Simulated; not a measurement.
# ZrTiNi2, LDA: a self-consistent calculation at fixed positions

Program: an electronic-structure code (development build), plane waves with its own PAW datasets. The cell is a known structure type with other elements put in, at an estimated volume, with no exact symmetry. It was generated, and needn't be a real material.

## Input

Lengths are in Å, energies in eV and positions fractional. Keys for the starting density, mixing and convergence are left out.

```yaml
crystal:
  lattice:
    - [-0.050255, 3.031051, 2.997772]
    - [2.883578, -0.018185, 2.965702]
    - [2.934805, 3.050209, -0.069412]
  atoms:
    - { symbol: Zr, position: [0.523081, 0.483687, 0.519801] }
    - { symbol: Ti, position: [0.020526, 0.022705, 0.96573] }
    - { symbol: Ni, position: [0.239997, 0.225592, 0.251785], spin: 1.12, spin_axis: [0.0, 0.0, 1.0] }
    - { symbol: Ni, position: [0.749422, 0.797011, 0.695327], spin: 1.12, spin_axis: [0.54378, 0.0, -0.83923] }
kpoints:
  mp_grid: { grid: [5, 5, 5], shift: [0.5, 0.0, 0.5] }
magnetization:
  noncollinear: true
  spin_orbit: false
scf:
  occupations: { method: fermi_dirac }
hamiltonian:
  pseudopotentials: { kind: paw }
  xc: lda
basis:
  ecutwfc: 420
```

## Result

The moments were held by a constraint that the input above leaves out: spin_locking {"lock_directions": true}.

- Free energy: -18075.5674 eV per cell, -4518.8919 eV per atom (its zero depends on the PAW datasets)
- Energy extrapolated to zero smearing: -18075.4954 eV per cell
- Valence electrons: 60
- k-points at the start of the run: 63
- Spin: spinor wavefunctions, with every site's spin moment under 0.01 μB

Electrons near each atom are the smooth valence density's integral over a sphere (radii in Å: Zr 1.40, Ti 1.40, Ni 1.38). The spheres may overlap, only waves up to 11 Å⁻¹ are summed, and the values aren't ionic charges.

| Atom | Electrons |
|---|---|
| Zr 1 | 10.53 |
| Ti 2 | 11.26 |
| Ni 3 | 18.09 |
| Ni 4 | 18.13 |

Long-wave Fourier components of the smooth valence density, as its integral over the cell times exp(-iG·r), in electrons:

| h k l | d, Å | Re | Im |
|---|---|---|---|
| 0 0 1 | 3.517 | -4.08 | 1.78 |
| 1 0 0 | 3.488 | 2.03 | -0.02 |
| 0 1 0 | 3.436 | 7.59 | -2.32 |
| 1 1 1 | 3.409 | -0.92 | 0.40 |
| 1 0 1 | 3.050 | -13.4 | -6.42 |
| 1 1 0 | 3.015 | -13.4 | -1.25 |
| 0 1 1 | 2.933 | -13.9 | -2.17 |
| 0 1 -1 | 2.157 | 28.3 | -5.83 |
| 1 0 -1 | 2.139 | 29.9 | -4.68 |
| 2 1 1 | 2.131 | 30.0 | 1.48 |
| 1 1 2 | 2.114 | 29.2 | 6.11 |
| 1 -1 0 | 2.114 | 29.8 | 1.46 |
| 1 2 1 | 2.067 | 28.7 | -0.03 |
| 1 0 2 | 1.843 | 7.42 | 4.50 |
